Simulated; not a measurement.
# Ho2Cr2O8, PBE: a self-consistent calculation at fixed positions

Program: an electronic-structure code (development build), plane waves with its own PAW datasets. The cell is strained, with displaced atoms. It was generated, and needn't be a real material.

## Input

Lengths are in Å, energies in eV and positions fractional. Keys for the starting density, mixing and convergence are left out.

```yaml
crystal:
  lattice:
    - [-3.725601, 3.451506, 3.168177]
    - [3.696047, -3.554824, 3.252142]
    - [3.669266, 3.49849, -3.285783]
  atoms:
    - { symbol: Ho, position: [0.983317, 0.989692, 0.993039] }
    - { symbol: Ho, position: [0.74478, 0.242695, 0.488825] }
    - { symbol: Cr, position: [0.495288, 0.49505, 0.997056] }
    - { symbol: Cr, position: [0.224197, 0.741179, 0.487838] }
    - { symbol: O, position: [0.515157, 0.342813, 0.173626] }
    - { symbol: O, position: [0.081453, 0.410367, 0.319583] }
    - { symbol: O, position: [0.142999, 0.328928, 0.813266] }
    - { symbol: O, position: [0.073929, 0.759712, 0.674395] }
    - { symbol: O, position: [0.23681, 0.926738, 0.325694] }
    - { symbol: O, position: [0.671807, 0.476579, 0.814245] }
    - { symbol: O, position: [0.60023, 0.92099, 0.682838] }
    - { symbol: O, position: [0.658142, 0.846274, 0.171103] }
kpoints:
  mp_grid: { grid: [4, 4, 4], shift: [0.5, 0.0, 0.5] }
magnetization:
  spin_polarized: false
scf:
  occupations: { method: fermi_dirac }
  lower_state_search: "off"
hamiltonian:
  pseudopotentials: { kind: paw }
  xc: pbe
basis:
  ecutwfc: 420
```

## Result

- Free energy: -33938.6958 eV per cell, -2828.2246 eV per atom (its zero depends on the PAW datasets)
- Energy extrapolated to zero smearing: -33937.9656 eV per cell
- Valence electrons: 118
- k-points at the start of the run: 32
- Spin: not polarised

Electrons near each atom are the smooth valence density's integral over a sphere (radii in Å: Ho 1.40, Cr 1.40, O 0.95). The spheres may overlap, only waves up to 11 Å⁻¹ are summed, and the values aren't ionic charges.

| Atom | Electrons |
|---|---|
| Ho 1 | 18.93 |
| Ho 2 | 18.93 |
| Cr 3 | 16.40 |
| Cr 4 | 16.36 |
| O 5 | 5.80 |
| O 6 | 5.73 |
| O 7 | 5.75 |
| O 8 | 5.70 |
| O 9 | 5.74 |
| O 10 | 5.63 |
| O 11 | 5.68 |
| O 12 | 5.68 |

Long-wave Fourier components of the smooth valence density, as its integral over the cell times exp(-iG·r), in electrons:

| h k l | d, Å | Re | Im |
|---|---|---|---|
| 1 -1 0 | 5.094 | -0.45 | -0.56 |
| 0 0 1 | 5.013 | -0.12 | -0.60 |
| 1 0 -1 | 4.861 | 1.79 | -2.43 |
| 0 1 0 | 4.815 | 3.28 | -2.93 |
| 0 1 -1 | 4.794 | 2.94 | 3.22 |
| 1 0 0 | 4.638 | 4.80 | 5.48 |
| 1 -1 -1 | 3.682 | 57.9 | -0.30 |
| 1 -1 1 | 3.473 | 56.2 | 4.37 |
| 1 1 -1 | 3.209 | 0.51 | 0.76 |
| 1 -2 0 | 2.926 | -3.19 | 2.89 |
| 1 0 -2 | 2.915 | -1.99 | -3.36 |
| 2 -1 -1 | 2.909 | 0.03 | -2.31 |
| 1 -2 1 | 2.865 | -1.55 | -1.49 |
| 0 1 1 | 2.859 | -2.54 | -1.53 |

This state isn't known to be the ground state.
